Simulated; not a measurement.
# V2Cl6, r2SCAN: a self-consistent calculation at fixed positions

Program: an electronic-structure code (development build), plane waves with its own PAW datasets. The cell is strained, with displaced atoms. It was generated, and needn't be a real material.

## Input

Lengths are in Å, energies in eV and positions fractional. Keys for the starting density, mixing and convergence are left out.

```yaml
crystal:
  lattice:
    - [3.087184, 5.37849, -0.045874]
    - [-2.891486, 5.265504, -0.077656]
    - [-2.926164, 1.648935, 5.706974]
  atoms:
    - { symbol: V, position: [0.331557, 0.328349, 0.997378] }
    - { symbol: V, position: [0.642784, 0.69933, 0.990906] }
    - { symbol: Cl, position: [0.091989, 0.171404, 0.221068] }
    - { symbol: Cl, position: [0.746679, 0.836456, 0.245518] }
    - { symbol: Cl, position: [0.390848, 0.50714, 0.237238] }
    - { symbol: Cl, position: [0.932595, 0.823731, 0.747298] }
    - { symbol: Cl, position: [0.264395, 0.130065, 0.763315] }
    - { symbol: Cl, position: [0.594014, 0.497561, 0.771131] }
kpoints:
  mp_grid: { grid: [4, 4, 3], shift: [0.5, 0.0, 0.0] }
magnetization:
  spin_polarized: false
scf:
  occupations: { method: fermi_dirac }
  lower_state_search: "off"
hamiltonian:
  pseudopotentials: { kind: paw }
  xc: r2scan
basis:
  ecutwfc: 500
```

## Result

- Free energy: -12345.2880 eV per cell, -1543.1610 eV per atom (its zero depends on the PAW datasets)
- Energy extrapolated to zero smearing: -12345.0782 eV per cell
- Valence electrons: 68
- k-points at the start of the run: 24
- Spin: not polarised

Electrons near each atom are the smooth valence density's integral over a sphere (radii in Å: V 1.40, Cl 1.28). The spheres may overlap, only waves up to 11 Å⁻¹ are summed, and the values aren't ionic charges.

| Atom | Electrons |
|---|---|
| V 1 | 11.97 |
| V 2 | 12.03 |
| Cl 3 | 6.22 |
| Cl 4 | 6.23 |
| Cl 5 | 6.21 |
| Cl 6 | 6.20 |
| Cl 7 | 6.29 |
| Cl 8 | 6.23 |

Long-wave Fourier components of the smooth valence density, as the integral over the cell of the density times exp(-iG·r), in electrons:

| h k l | d, Å | Re | Im |
|---|---|---|---|
| 0 0 1 | 5.742 | 25.0 | 0.83 |
| 1 1 0 | 5.116 | -11.8 | -0.24 |
| 1 0 0 | 5.059 | -11.7 | -2.10 |
| 0 1 1 | 4.887 | -9.67 | 0.11 |
| 1 0 -1 | 4.514 | -10.4 | -1.05 |
| 1 1 1 | 4.478 | -8.90 | -0.41 |
| 0 1 0 | 4.448 | -7.28 | 1.60 |
| 1 1 -1 | 3.386 | -10.7 | -1.59 |
| 1 0 1 | 3.338 | -10.8 | -1.89 |
| 0 1 2 | 3.264 | -8.28 | -1.62 |
| 2 1 0 | 3.100 | 7.14 | 1.50 |
| 1 2 1 | 3.000 | 5.62 | -1.46 |
| 1 -1 -1 | 2.988 | 4.86 | 2.98 |
| 1 0 -2 | 2.890 | -7.73 | 1.95 |

This state isn't known to be the ground state.
